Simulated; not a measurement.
# PdMo, r2SCAN0: a self-consistent calculation at fixed positions

Program: an electronic-structure code (development build), plane waves with its own PAW datasets. The cell is a known structure type with other elements put in, at an estimated volume. It was generated, and needn't be a real material.

## Input

Lengths are in Å, energies in eV and positions fractional. Keys for the starting density, mixing and convergence are left out.

```yaml
crystal:
  lattice:
    - [3.063366, 0.0, 0.0]
    - [0.0, 3.063366, 0.0]
    - [0.0, 0.0, 3.063366]
  atoms:
    - { symbol: Pd, position: [0.0, 0.0, 0.0] }
    - { symbol: Mo, position: [0.5, 0.5, 0.5] }
kpoints:
  mp_grid: { grid: [4, 4, 4], shift: [0, 0, 0] }
magnetization:
  spin_polarized: false
scf:
  occupations: { method: cold, width: 0.1279 }
hamiltonian:
  pseudopotentials: { kind: paw }
  xc: r2scan0
basis:
  ecutwfc: 500
```

## Result

The hybrid ran on the mesh above. Its free energy and density were then corrected to a 6×6×6 mesh, by adding the change that an r2SCAN run showed between the two meshes.

- Free energy: -11949.4238 eV per cell, -5974.7119 eV per atom (its zero depends on the PAW datasets)
- Valence electrons: 32
- k-points at the start of the run: 10
- Spin: not polarised

Electrons near each atom are the smooth valence density's integral over a sphere (radii in Å: Pd 1.40, Mo 1.40). The spheres may overlap, only waves up to 11 Å⁻¹ are summed, and the values aren't ionic charges.

| Atom | Electrons |
|---|---|
| Pd 1 | 17.84 |
| Mo 2 | 12.71 |

Long-wave Fourier components of the smooth valence density, as its integral over the cell times exp(-iG·r), in electrons:

| h k l | d, Å | Re | Im |
|---|---|---|---|
| 0 0 1 | 3.063 | 4.04 | 0.00 |
| 0 1 0 | 3.063 | 4.04 | 0.00 |
| 1 0 0 | 3.063 | 4.04 | 0.00 |
| 0 1 1 | 2.166 | 13.2 | 0.00 |
| 0 1 -1 | 2.166 | 13.2 | 0.00 |
| 1 0 1 | 2.166 | 13.2 | 0.00 |
| 1 0 -1 | 2.166 | 13.2 | 0.00 |
| 1 1 0 | 2.166 | 13.2 | 0.00 |
| 1 -1 0 | 2.166 | 13.2 | 0.00 |
| 1 1 1 | 1.769 | 2.60 | 0.00 |
| 1 1 -1 | 1.769 | 2.60 | 0.00 |
| 1 -1 1 | 1.769 | 2.60 | 0.00 |
| 1 -1 -1 | 1.769 | 2.60 | 0.00 |
| 0 0 2 | 1.532 | 6.80 | 0.00 |

This state isn't known to be the ground state.
